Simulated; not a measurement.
# RuMnO3, HSE06: a self-consistent calculation at fixed positions

Program: an electronic-structure code (development build), plane waves with its own PAW datasets. The cell is a known structure type with other elements put in, at an estimated volume. It was generated, and needn't be a real material.

## Input

Lengths are in Å, energies in eV and positions fractional. Keys for the starting density, mixing and convergence are left out.

```yaml
crystal:
  lattice:
    - [3.55315598, 0.0, 0.0]
    - [0.0, 3.55315598, 0.0]
    - [0.0, 0.0, 3.55315598]
  atoms:
    - { symbol: Ru, position: [0.5, 0.5, 0.5], spin: 2.0 }
    - { symbol: Mn, position: [0.0, 0.0, 0.0], spin: -4.5 }
    - { symbol: O, position: [0.5, 0.0, 0.0], spin: 0.0 }
    - { symbol: O, position: [0.0, 0.5, 0.0], spin: 0.0 }
    - { symbol: O, position: [0.0, 0.0, 0.5], spin: 0.0 }
kpoints:
  mp_grid: { grid: [3, 3, 3], shift: [0, 0, 0] }
magnetization:
  spin_polarized: true
scf:
  occupations: { method: fermi_dirac }
hamiltonian:
  pseudopotentials: { kind: paw }
  xc: hse06
basis:
  ecutwfc: 420
```

## Result

The hybrid ran on the mesh above. Its free energy and density were then corrected to a 5×5×5 mesh, by adding the change that a PBE run showed between the two meshes.

- Free energy: -11474.7816 eV per cell, -2294.9563 eV per atom (its zero depends on the PAW datasets)
- Valence electrons: 49
- Spin: collinear
- Total spin moment of the cell: about 0.7 μB

Electrons near each atom are the smooth valence density's integral over a sphere (radii in Å: Ru 1.40, Mn 1.40, O 0.95). The spheres may overlap, only waves up to 11 Å⁻¹ are summed, and the values aren't ionic charges. The spin moments are the program's own, from other spheres that don't overlap.

| Atom | Electrons | Spin moment, μB |
|---|---|---|
| Ru 1 | 14.42 | 3.27 |
| Mn 2 | 17.53 | -2.61 |
| O 3 | 5.90 | 0.14 |
| O 4 | 5.89 | 0.16 |
| O 5 | 5.90 | 0.14 |

Long-wave Fourier components of the smooth valence density, as its integral over the cell times exp(-iG·r), in electrons:

| h k l | d, Å | Re | Im |
|---|---|---|---|
| 0 0 1 | 3.553 | 5.17 | 0.00 |
| 0 1 0 | 3.553 | 5.24 | 0.00 |
| 1 0 0 | 3.553 | 5.17 | 0.00 |
| 0 1 1 | 2.513 | 13.1 | 0.00 |
| 0 1 -1 | 2.513 | 13.1 | 0.00 |
| 1 0 1 | 2.513 | 13.1 | 0.00 |
| 1 0 -1 | 2.513 | 13.2 | 0.00 |
| 1 1 0 | 2.513 | 13.1 | 0.00 |
| 1 -1 0 | 2.513 | 13.1 | 0.00 |
| 1 1 1 | 2.051 | -7.94 | 0.00 |
| 1 1 -1 | 2.051 | -8.02 | 0.00 |
| 1 -1 1 | 2.051 | -7.94 | 0.00 |
| 1 -1 -1 | 2.051 | -8.02 | 0.00 |
| 0 0 2 | 1.777 | 19.0 | 0.00 |

This state isn't known to be the ground state.
